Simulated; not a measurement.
# CsTa3O10Ca2, r2SCAN: a self-consistent calculation at fixed positions

Program: an electronic-structure code (development build), plane waves with its own PAW datasets. The cell is strained, with displaced atoms. It was generated, and needn't be a real material.

## Input

Lengths are in Å, energies in eV and positions fractional. Keys for the starting density, mixing and convergence are left out.

```yaml
crystal:
  lattice:
    - [3.77316977, 0.05090928, -0.00689681]
    - [0.05090928, 3.72195744, 0.02175714]
    - [-0.02721295, 0.08584783, 15.17930001]
  atoms:
    - { symbol: Cs, position: [0.48483299, 0.5032656, 0.50252059] }
    - { symbol: Ta, position: [0.99806352, 0.99403721, 0.0093576] }
    - { symbol: Ta, position: [0.98135112, 0.98837661, 0.27184776] }
    - { symbol: Ta, position: [0.0246923, 0.97455462, 0.71993155] }
    - { symbol: O, position: [0.01974601, 0.49348268, 0.25596012] }
    - { symbol: O, position: [0.48951612, 0.99201949, 0.25766299] }
    - { symbol: O, position: [0.99663805, 0.49798244, 0.74689635] }
    - { symbol: O, position: [0.48990192, 0.01533847, 0.74585128] }
    - { symbol: O, position: [0.00392206, 0.96794392, 0.12505065] }
    - { symbol: O, position: [0.01498648, 0.99168386, 0.87311026] }
    - { symbol: O, position: [0.00888639, 0.98578649, 0.39816698] }
    - { symbol: O, position: [0.99028292, 0.01852551, 0.6092116] }
    - { symbol: Ca, position: [0.51502802, 0.49339858, 0.14888364] }
    - { symbol: Ca, position: [0.49903442, 0.49097342, 0.85474277] }
    - { symbol: O, position: [0.00449672, 0.50316608, 0.99904962] }
    - { symbol: O, position: [0.49732149, 0.97876023, 0.00396816] }
kpoints:
  mp_grid: { grid: [5, 5, 2], shift: [0.0, 0.0, 0.0] }
magnetization:
  spin_polarized: false
scf:
  occupations: { method: fermi_dirac, width: 0.0534 }
  lower_state_search: "off"
hamiltonian:
  pseudopotentials: { kind: paw }
  xc: r2scan
basis:
  ecutwfc: 500
```

## Result

- Free energy: -44868.6281 eV per cell, -2804.2893 eV per atom (its zero depends on the PAW datasets)
- Energy extrapolated to zero smearing: -44868.6281 eV per cell
- Valence electrons: 128
- k-points at the start of the run: 26
- Spin: not polarised

Electrons near each atom are the smooth valence density's integral over a sphere (radii in Å: Cs 1.40, Ta 1.40, O 0.95, Ca 1.40). The spheres may overlap, only waves up to 11 Å⁻¹ are summed, and the values aren't ionic charges.

| Atom | Electrons |
|---|---|
| Cs 1 | 6.71 |
| Ta 2 | 13.05 |
| Ta 3 | 12.48 |
| Ta 4 | 13.01 |
| O 5 | 5.97 |
| O 6 | 5.95 |
| O 7 | 5.96 |
| O 8 | 5.94 |
| O 9 | 5.96 |
| O 10 | 5.75 |
| O 11 | 5.64 |
| O 12 | 5.89 |
| Ca 13 | 8.46 |
| Ca 14 | 8.43 |
| O 15 | 5.98 |
| O 16 | 5.95 |

Long-wave Fourier components of the smooth valence density, as its integral over the cell times exp(-iG·r), in electrons:

| h k l | d, Å | Re | Im |
|---|---|---|---|
| 0 0 1 | 15.178 | 21.5 | -0.57 |
| 0 0 2 | 7.589 | -16.5 | -2.28 |
| 0 0 3 | 5.059 | 8.04 | -1.09 |
| 0 0 4 | 3.795 | 24.8 | -0.93 |
| 1 0 0 | 3.772 | 26.9 | -2.04 |
| 0 1 0 | 3.721 | 26.5 | 3.02 |
| 1 0 -1 | 3.664 | -0.88 | 0.41 |
| 1 0 1 | 3.657 | 2.70 | 0.20 |
| 0 1 1 | 3.623 | 1.84 | 0.89 |
| 0 1 -1 | 3.604 | -0.62 | 1.73 |
| 1 0 -2 | 3.383 | -5.42 | 2.11 |
| 1 0 2 | 3.373 | -3.54 | -0.68 |
| 0 1 2 | 3.356 | -4.34 | -1.60 |
| 0 1 -2 | 3.326 | -4.57 | 1.90 |

This state isn't known to be the ground state.
